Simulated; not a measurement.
# Sc2, PBE: a self-consistent calculation at fixed positions

Program: an electronic-structure code (development build), plane waves with its own PAW datasets. The system is an isolated atom, molecule or cluster in a periodic box.

## Input

Lengths are in Å, energies in eV and positions fractional. Keys for the starting density, mixing and convergence are left out.

```yaml
crystal:
  lattice:
    - [8.917717, 0.0, 0.0]
    - [0.0, 9.318994, 0.0]
    - [0.0, 0.0, 11.64131]
  atoms:
    - { symbol: Sc, position: [0.361333, 0.217223, 0.597395] }
    - { symbol: Sc, position: [0.21051, 0.964251, 0.768764] }
kpoints:
  mp_grid: { grid: [1, 1, 1], shift: [0.0, 0.0, 0.0] }
magnetization:
  spin_polarized: false
scf:
  occupations: { method: fermi_dirac }
  lower_state_search: "off"
hamiltonian:
  pseudopotentials: { kind: paw }
  xc: pbe
basis:
  ecutwfc: 420
```

## Result

- Free energy: -4264.0375 eV per cell, -2132.0188 eV per atom (its zero depends on the PAW datasets)
- Energy extrapolated to zero smearing: -4263.7363 eV per cell
- Valence electrons: 22
- k-points at the start of the run: 1
- Spin: not polarised

Electrons near each atom are the smooth valence density's integral over a sphere (radii in Å: Sc 1.40). The spheres may overlap, only waves up to 11 Å⁻¹ are summed, and the values aren't ionic charges.

| Atom | Electrons |
|---|---|
| Sc 1 | 9.24 |
| Sc 2 | 9.24 |

Long-wave Fourier components of the smooth valence density, as its integral over the cell times exp(-iG·r), in electrons:

| h k l | d, Å | Re | Im |
|---|---|---|---|
| 0 0 1 | 11.641 | -7.29 | 16.3 |
| 0 1 0 | 9.319 | 12.0 | -7.68 |
| 1 0 0 | 8.918 | -4.00 | -17.4 |
| 0 1 1 | 7.275 | 2.78 | 18.5 |
| 0 1 -1 | 7.275 | -3.93 | -2.57 |
| 1 0 1 | 7.079 | 18.7 | 3.69 |
| 1 0 -1 | 7.079 | -8.15 | 6.15 |
| 1 1 0 | 6.443 | -4.09 | -4.00 |
| 1 -1 0 | 6.443 | 5.98 | -16.7 |
| 0 0 2 | 5.821 | -5.76 | -6.44 |
| 1 1 1 | 5.637 | 12.5 | -4.90 |
| 1 1 -1 | 5.637 | 1.34 | -3.61 |
| 1 -1 1 | 5.637 | 8.47 | 8.13 |
| 1 -1 -1 | 5.637 | -17.4 | 1.33 |

This state isn't known to be the ground state.
